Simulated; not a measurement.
# SrGe2Cd2, r2SCAN: a self-consistent calculation at fixed positions

Program: an electronic-structure code (development build), plane waves with its own PAW datasets. The cell is disordered. It was generated, and needn't be a real material.

## Input

Lengths are in Å, energies in eV and positions fractional. Keys for the starting density, mixing and convergence are left out.

```yaml
crystal:
  lattice:
    - [4.976481, -0.878964, 0.484185]
    - [-0.380981, 5.474718, -0.875171]
    - [-0.314962, -1.083504, 5.277703]
  atoms:
    - { symbol: Sr, position: [0.263236, 0.534696, 0.351913] }
    - { symbol: Ge, position: [0.121745, 0.836495, 0.990358] }
    - { symbol: Ge, position: [0.861549, 0.918222, 0.45686] }
    - { symbol: Cd, position: [0.695342, 0.401869, 0.699221] }
    - { symbol: Cd, position: [0.687935, 0.097496, 0.067862] }
kpoints:
  mp_grid: { grid: [4, 4, 4], shift: [0.5, 0.0, 0.0] }
magnetization:
  spin_polarized: false
scf:
  occupations: { method: fermi_dirac, width: 0.1167 }
  lower_state_search: "off"
hamiltonian:
  pseudopotentials: { kind: paw }
  xc: r2scan
basis:
  ecutwfc: 500
```

## Result

- Free energy: -28697.3248 eV per cell, -5739.4650 eV per atom (its zero depends on the PAW datasets)
- Energy extrapolated to zero smearing: -28697.2657 eV per cell
- Valence electrons: 78
- k-points at the start of the run: 32
- Spin: not polarised

Electrons near each atom are the smooth valence density's integral over a sphere (radii in Å: Sr 1.40, Ge 1.40, Cd 1.40). The spheres may overlap, only waves up to 11 Å⁻¹ are summed, and the values aren't ionic charges.

| Atom | Electrons |
|---|---|
| Sr 1 | 8.04 |
| Ge 2 | 12.76 |
| Ge 3 | 12.73 |
| Cd 4 | 18.66 |
| Cd 5 | 18.70 |

Long-wave Fourier components of the smooth valence density, as its integral over the cell times exp(-iG·r), in electrons:

| h k l | d, Å | Re | Im |
|---|---|---|---|
| 0 0 1 | 5.059 | 6.35 | 0.93 |
| 0 1 0 | 5.053 | 9.81 | -1.94 |
| 1 0 0 | 4.911 | 3.60 | 25.5 |
| 0 1 -1 | 4.407 | 9.27 | 13.3 |
| 1 -1 0 | 4.050 | -10.4 | -7.75 |
| 1 -1 1 | 3.656 | 1.34 | -6.24 |
| 1 0 -1 | 3.557 | 7.09 | -0.37 |
| 1 0 1 | 3.491 | -11.4 | -7.09 |
| 1 1 0 | 3.158 | 27.3 | 22.5 |
| 0 1 1 | 3.086 | 19.2 | -15.1 |
| 1 1 -1 | 3.000 | -12.6 | -3.05 |
| 1 -1 -1 | 2.825 | -38.4 | -3.72 |
| 0 1 -2 | 2.654 | 40.6 | 12.9 |
| 0 2 -1 | 2.651 | 7.26 | -10.5 |

This state isn't known to be the ground state.
